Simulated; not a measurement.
# Sc2F12Rb4W2, a composed functional: a self-consistent calculation at fixed positions

Program: an electronic-structure code (development build), plane waves with its own PAW datasets. The cell is disordered. It was generated, and needn't be a real material.

## Input

Lengths are in Å, energies in eV and positions fractional. Keys for the starting density, mixing and convergence are left out.

```yaml
crystal:
  lattice:
    - [6.920521, 0.848662, -0.132214]
    - [0.859203, 8.035425, 1.769052]
    - [0.127315, -0.729461, 6.66417]
  atoms:
    - { symbol: Sc, position: [0.754178, 0.207208, 0.88712] }
    - { symbol: Sc, position: [0.235699, 0.157833, 0.356739] }
    - { symbol: F, position: [0.041947, 0.923291, 0.820835] }
    - { symbol: F, position: [0.698061, 0.961032, 0.087535] }
    - { symbol: F, position: [0.941971, 0.944514, 0.05069] }
    - { symbol: F, position: [0.000144, 0.590048, 0.61975] }
    - { symbol: F, position: [0.155204, 0.430327, 0.497562] }
    - { symbol: F, position: [0.538681, 0.859892, 0.227277] }
    - { symbol: F, position: [0.861574, 0.460944, 0.779615] }
    - { symbol: F, position: [0.601012, 0.481092, 0.723162] }
    - { symbol: F, position: [0.586416, 0.237116, 0.209231] }
    - { symbol: F, position: [0.906429, 0.191893, 0.216209] }
    - { symbol: F, position: [0.449058, 0.195888, 0.627065] }
    - { symbol: F, position: [0.100412, 0.755396, 0.653034] }
    - { symbol: Rb, position: [0.760022, 0.492961, 0.351953] }
    - { symbol: Rb, position: [0.22488, 0.710669, 0.272893] }
    - { symbol: Rb, position: [0.770329, 0.975075, 0.486763] }
    - { symbol: Rb, position: [0.260956, 0.392955, 0.902072] }
    - { symbol: W, position: [0.861334, 0.711544, 0.920672] }
    - { symbol: W, position: [0.441346, 0.926746, 0.872148] }
kpoints:
  mp_grid: { grid: [3, 3, 3], shift: [0.0, 0.0, 0.0] }
magnetization:
  spin_polarized: false
scf:
  occupations: { method: fermi_dirac, width: 0.0502 }
  lower_state_search: "off"
hamiltonian:
  pseudopotentials: { kind: paw }
  xc: { exchange: { slater: 0.36, rpw86: 0.64 }, correlation: lda }
basis:
  ecutwfc: 420
```

## Result

- Free energy: -47960.6698 eV per cell, -2398.0335 eV per atom (its zero depends on the PAW datasets)
- Energy extrapolated to zero smearing: -47960.5837 eV per cell
- Valence electrons: 170
- k-points at the start of the run: 14
- Spin: not polarised

Electrons near each atom are the smooth valence density's integral over a sphere (radii in Å: Sc 1.40, F 0.96, Rb 1.40, W 1.40). The spheres may overlap, only waves up to 11 Å⁻¹ are summed, and the values aren't ionic charges.

| Atom | Electrons |
|---|---|
| Sc 1 | 9.13 |
| Sc 2 | 9.15 |
| F 3 | 6.67 |
| F 4 | 6.74 |
| F 5 | 6.75 |
| F 6 | 6.68 |
| F 7 | 6.66 |
| F 8 | 6.69 |
| F 9 | 6.69 |
| F 10 | 6.67 |
| F 11 | 6.65 |
| F 12 | 6.67 |
| F 13 | 6.64 |
| F 14 | 6.66 |
| Rb 15 | 7.49 |
| Rb 16 | 7.49 |
| Rb 17 | 7.52 |
| Rb 18 | 7.49 |
| W 19 | 11.84 |
| W 20 | 11.82 |

Long-wave Fourier components of the smooth valence density, as its integral over the cell times exp(-iG·r), in electrons:

| h k l | d, Å | Re | Im |
|---|---|---|---|
| 0 1 0 | 8.022 | 11.5 | 1.64 |
| 1 0 0 | 6.802 | 11.7 | 18.3 |
| 0 0 1 | 6.660 | 12.1 | 12.2 |
| 1 1 0 | 5.863 | -11.8 | 19.4 |
| 0 1 1 | 5.440 | 10.1 | -5.58 |
| 0 1 -1 | 4.858 | 29.5 | 23.0 |
| 1 0 -1 | 4.852 | -2.29 | 11.2 |
| 1 -1 0 | 4.703 | -13.7 | -11.9 |
| 1 0 1 | 4.671 | -2.80 | 27.1 |
| 1 1 1 | 4.516 | 0.42 | -2.98 |
| 1 1 -1 | 4.294 | 14.4 | 4.76 |
| 1 -1 -1 | 4.023 | -22.7 | 9.55 |
| 0 2 0 | 4.011 | 3.95 | 10.4 |
| 1 2 0 | 3.845 | 3.00 | 2.16 |

This state isn't known to be the ground state.
